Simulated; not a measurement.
# VF6Rb2, a composed functional: a self-consistent calculation at fixed positions

Program: an electronic-structure code (development build), plane waves with its own PAW datasets. The cell is a known structure type with other elements put in, at an estimated volume. It was generated, and needn't be a real material.

## Input

Lengths are in Å, energies in eV and positions fractional. Keys for the starting density, mixing and convergence are left out.

```yaml
crystal:
  lattice:
    - [0.0, 4.26014297, 4.26014297]
    - [4.26014297, 0.0, 4.26014297]
    - [4.26014297, 4.26014297, 0.0]
  atoms:
    - { symbol: V, position: [0.0, 0.0, 0.0] }
    - { symbol: F, position: [0.79, 0.21, 0.21] }
    - { symbol: F, position: [0.21, 0.79, 0.21] }
    - { symbol: F, position: [0.21, 0.79, 0.79] }
    - { symbol: F, position: [0.79, 0.21, 0.79] }
    - { symbol: F, position: [0.21, 0.21, 0.79] }
    - { symbol: F, position: [0.79, 0.79, 0.21] }
    - { symbol: Rb, position: [0.25, 0.25, 0.25] }
    - { symbol: Rb, position: [0.75, 0.75, 0.75] }
kpoints:
  mp_grid: { grid: [4, 4, 4], shift: [0.0, 0.0, 0.0] }
magnetization:
  spin_polarized: false
scf:
  occupations: { method: fermi_dirac }
  lower_state_search: "off"
hamiltonian:
  pseudopotentials: { kind: paw }
  xc: { exchange: { pbe: 0.61, b88: 0.39 }, correlation: pbe }
basis:
  ecutwfc: 420
```

## Result

- Free energy: -14322.2556 eV per cell, -1591.3617 eV per atom (its zero depends on the PAW datasets)
- Energy extrapolated to zero smearing: -14322.1225 eV per cell
- Valence electrons: 73
- k-points at the start of the run: 8
- Spin: not polarised

Electrons near each atom are the smooth valence density's integral over a sphere (radii in Å: V 1.40, F 0.96, Rb 1.40). The spheres may overlap, only waves up to 11 Å⁻¹ are summed, and the values aren't ionic charges.

| Atom | Electrons |
|---|---|
| V 1 | 14.88 |
| F 2 | 6.75 |
| F 3 | 6.75 |
| F 4 | 6.75 |
| F 5 | 6.75 |
| F 6 | 6.75 |
| F 7 | 6.75 |
| Rb 8 | 7.46 |
| Rb 9 | 7.46 |

Long-wave Fourier components of the smooth valence density, as its integral over the cell times exp(-iG·r), in electrons:

| h k l | d, Å | Re | Im |
|---|---|---|---|
| 0 0 1 | 4.919 | 20.1 | 0.00 |
| 0 1 0 | 4.919 | 20.1 | 0.00 |
| 1 0 0 | 4.919 | 20.1 | 0.00 |
| 1 1 1 | 4.919 | 20.1 | 0.00 |
| 0 1 1 | 4.260 | 12.3 | 0.00 |
| 1 0 1 | 4.260 | 12.3 | 0.00 |
| 1 1 0 | 4.260 | 12.3 | 0.00 |
| 0 1 -1 | 3.012 | 8.29 | 0.00 |
| 1 0 -1 | 3.012 | 8.29 | 0.00 |
| 1 1 2 | 3.012 | 8.29 | 0.00 |
| 1 2 1 | 3.012 | 8.29 | 0.00 |
| 1 -1 0 | 3.012 | 8.29 | 0.00 |
| 2 1 1 | 3.012 | 8.29 | 0.00 |
| 0 1 2 | 2.569 | 5.37 | 0.00 |

This state isn't known to be the ground state.
